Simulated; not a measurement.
# Ta2O9TbBa3, a composed functional: a self-consistent calculation at fixed positions

Program: an electronic-structure code (development build), plane waves with its own PAW datasets. The cell is a known structure type with other elements put in, then strained and with its atoms displaced. It was generated, and needn't be a real material.

## Input

Lengths are in Å, energies in eV and positions fractional. Keys for the starting density, mixing and convergence are left out.

```yaml
crystal:
  lattice:
    - [2.968761, 5.129097, -0.033046]
    - [-2.98498, 5.138461, -0.012814]
    - [-0.025401, -0.033241, 7.405457]
  atoms:
    - { symbol: Ta, position: [0.33791, 0.321221, 0.160625] }
    - { symbol: Ta, position: [0.69974, 0.621416, 0.836433] }
    - { symbol: O, position: [0.155083, 0.661775, 0.336214] }
    - { symbol: O, position: [0.166956, 0.157325, 0.356167] }
    - { symbol: O, position: [0.629058, 0.173599, 0.332176] }
    - { symbol: O, position: [0.837275, 0.358326, 0.636854] }
    - { symbol: O, position: [0.326965, 0.793392, 0.636262] }
    - { symbol: O, position: [0.862306, 0.830636, 0.670516] }
    - { symbol: Tb, position: [0.97229, 0.026735, 0.492074] }
    - { symbol: Ba, position: [0.986942, 0.956324, 0.985007] }
    - { symbol: O, position: [0.485425, 0.453558, 0.978923] }
    - { symbol: O, position: [0.998108, 0.501, 0.0369] }
    - { symbol: O, position: [0.52185, 0.983832, 0.009871] }
    - { symbol: Ba, position: [0.317597, 0.405597, 0.675132] }
    - { symbol: Ba, position: [0.687083, 0.599441, 0.333663] }
kpoints:
  mp_grid: { grid: [4, 4, 3], shift: [0.0, 0.5, 0.0] }
magnetization:
  spin_polarized: false
scf:
  occupations: { method: fermi_dirac }
  lower_state_search: "off"
hamiltonian:
  pseudopotentials: { kind: paw }
  xc:
    exchange: { pbe: { weight: 1.0, kappa: 0.814, mu: 0.264 } }
    correlation: pbe
total_charge: 2
basis:
  ecutwfc: 420
```

## Result

- Free energy: -53136.5874 eV per cell, -3542.4392 eV per atom (its zero depends on the PAW datasets)
- Energy extrapolated to zero smearing: -53136.2840 eV per cell
- Valence electrons: 127
- k-points at the start of the run: 24
- Spin: not polarised

Electrons near each atom are the smooth valence density's integral over a sphere (radii in Å: Ta 1.40, O 0.95, Tb 1.40, Ba 1.40). The spheres may overlap, only waves up to 11 Å⁻¹ are summed, and the values aren't ionic charges.

| Atom | Electrons |
|---|---|
| Ta 1 | 11.43 |
| Ta 2 | 10.81 |
| O 3 | 5.60 |
| O 4 | 5.65 |
| O 5 | 5.72 |
| O 6 | 5.73 |
| O 7 | 5.60 |
| O 8 | 5.63 |
| Tb 9 | 17.58 |
| Ba 10 | 7.35 |
| O 11 | 5.70 |
| O 12 | 5.72 |
| O 13 | 5.62 |
| Ba 14 | 7.45 |
| Ba 15 | 7.37 |

Long-wave Fourier components of the smooth valence density, as its integral over the cell times exp(-iG·r), in electrons:

| h k l | d, Å | Re | Im |
|---|---|---|---|
| 0 0 1 | 7.405 | -7.84 | -1.45 |
| 0 1 0 | 5.157 | -2.29 | -2.55 |
| 1 0 0 | 5.143 | 8.88 | 3.08 |
| 1 1 0 | 5.134 | 9.16 | 5.76 |
| 1 0 -1 | 4.245 | -7.29 | -1.56 |
| 1 1 -1 | 4.237 | -30.9 | 1.20 |
| 0 1 1 | 4.235 | -30.5 | -2.03 |
| 0 1 -1 | 4.229 | -1.38 | 5.03 |
| 1 0 1 | 4.204 | -30.0 | 1.11 |
| 1 1 1 | 4.201 | -11.5 | 9.36 |
| 0 0 2 | 3.703 | 9.64 | 0.26 |
| 1 0 -2 | 3.020 | 20.8 | 1.97 |
| 1 1 -2 | 3.016 | 4.92 | -4.83 |
| 0 1 2 | 3.010 | 11.8 | -0.04 |

This state isn't known to be the ground state.
